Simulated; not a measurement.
# Th2N3, PBE: a self-consistent calculation at fixed positions

Program: an electronic-structure code (development build), plane waves with its own PAW datasets. The cell is strained, with displaced atoms. It was generated, and needn't be a real material.

## Input

Lengths are in Å, energies in eV and positions fractional. Keys for the starting density, mixing and convergence are left out.

```yaml
crystal:
  lattice:
    - [1.983501, 3.435457, -0.000113]
    - [-1.983358, 3.435374, -6.6e-05]
    - [-7.5e-05, -0.000165, 6.313986]
  atoms:
    - { symbol: Th, position: [0.340406, 0.293625, 0.19661] }
    - { symbol: Th, position: [0.598537, 0.723547, 0.745975] }
    - { symbol: "N", position: [0.010679, 0.001881, 0.040365] }
    - { symbol: "N", position: [0.280337, 0.372777, 0.652834] }
    - { symbol: "N", position: [0.638657, 0.734052, 0.331528] }
kpoints:
  mp_grid: { grid: [5, 5, 3], shift: [0.0, 0.0, 0.0] }
magnetization:
  spin_polarized: false
scf:
  occupations: { method: fermi_dirac }
  lower_state_search: "off"
hamiltonian:
  pseudopotentials: { kind: paw }
  xc: pbe
basis:
  ecutwfc: 420
```

## Result

- Free energy: -27624.7408 eV per cell, -5524.9482 eV per atom (its zero depends on the PAW datasets)
- Energy extrapolated to zero smearing: -27624.6586 eV per cell
- Valence electrons: 39
- k-points at the start of the run: 38
- Spin: not polarised

Electrons near each atom are the smooth valence density's integral over a sphere (radii in Å: Th 1.40, N 1.02). The spheres may overlap, only waves up to 11 Å⁻¹ are summed, and the values aren't ionic charges.

| Atom | Electrons |
|---|---|
| Th 1 | 8.80 |
| Th 2 | 8.63 |
| N 3 | 4.76 |
| N 4 | 4.84 |
| N 5 | 4.84 |

Long-wave Fourier components of the smooth valence density, as the integral over the cell of the density times exp(-iG·r), in electrons:

| h k l | d, Å | Re | Im |
|---|---|---|---|
| 0 0 1 | 6.314 | 2.27 | -1.00 |
| 1 0 0 | 3.436 | -6.08 | -2.47 |
| 1 1 0 | 3.435 | -6.56 | -0.62 |
| 0 1 0 | 3.435 | -1.35 | 1.10 |
| 0 0 2 | 3.157 | -7.68 | -5.00 |
| 1 0 -1 | 3.018 | 4.56 | -0.09 |
| 1 1 -1 | 3.018 | 3.29 | 0.01 |
| 1 0 1 | 3.018 | 4.04 | -1.39 |
| 0 1 -1 | 3.018 | 6.98 | 0.60 |
| 0 1 1 | 3.018 | 2.34 | -3.98 |
| 1 1 1 | 3.018 | 6.60 | 0.73 |
| 1 0 -2 | 2.325 | 11.1 | 1.34 |
| 1 1 -2 | 2.325 | 1.37 | 1.17 |
| 0 1 -2 | 2.325 | 9.03 | -1.83 |

This state isn't known to be the ground state.
